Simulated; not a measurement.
# RhLi, r2SCAN: a self-consistent calculation at fixed positions

Program: an electronic-structure code (development build), plane waves with its own PAW datasets. The cell is a known structure type with other elements put in, then strained and with its atoms displaced. It was generated, and needn't be a real material.

## Input

Lengths are in Å, energies in eV and positions fractional. Keys for the starting density, mixing and convergence are left out.

```yaml
crystal:
  lattice:
    - [2.686393, 0.008942, 0.040081]
    - [-1.335452, 2.347864, -0.000564]
    - [0.061586, 0.034555, 4.155118]
  atoms:
    - { symbol: Rh, position: [0.125155, 0.657686, 0.522047] }
    - { symbol: Li, position: [0.942691, 0.945519, 0.97068] }
kpoints:
  mp_grid: { grid: [8, 8, 4], shift: [0.0, 0.0, 0.5] }
magnetization:
  spin_polarized: false
scf:
  occupations: { method: fermi_dirac }
  lower_state_search: "off"
hamiltonian:
  pseudopotentials: { kind: paw }
  xc: r2scan
basis:
  ecutwfc: 500
```

## Result

- Free energy: -6620.4306 eV per cell, -3310.2153 eV per atom (its zero depends on the PAW datasets)
- Energy extrapolated to zero smearing: -6620.4022 eV per cell
- Valence electrons: 20
- k-points at the start of the run: 128
- Spin: not polarised

Electrons near each atom are the smooth valence density's integral over a sphere (radii in Å: Rh 1.40, Li 1.40). The spheres may overlap, only waves up to 11 Å⁻¹ are summed, and the values aren't ionic charges.

| Atom | Electrons |
|---|---|
| Rh 1 | 16.33 |
| Li 2 | 3.38 |

Long-wave Fourier components of the smooth valence density, as its integral over the cell times exp(-iG·r), in electrons:

| h k l | d, Å | Re | Im |
|---|---|---|---|
| 0 0 1 | 4.153 | -10.9 | 2.27 |
| 0 1 0 | 2.352 | -3.04 | 7.55 |
| 1 0 0 | 2.338 | 7.42 | -5.31 |
| 1 -1 0 | 2.326 | -6.46 | -1.65 |
| 0 0 2 | 2.077 | 7.99 | -1.35 |
| 1 0 1 | 2.068 | -2.92 | 6.41 |
| 0 1 1 | 2.061 | 4.27 | -5.55 |
| 1 -1 1 | 2.045 | 8.37 | 0.75 |
| 0 1 -1 | 2.032 | 5.99 | -4.91 |
| 1 -1 -1 | 2.014 | 7.80 | 2.03 |
| 1 0 -1 | 2.009 | -3.88 | 4.29 |
| 1 0 2 | 1.580 | 3.02 | -2.85 |
| 0 1 2 | 1.570 | -0.28 | 4.79 |
| 1 -1 2 | 1.563 | -2.94 | 0.78 |

This state isn't known to be the ground state.
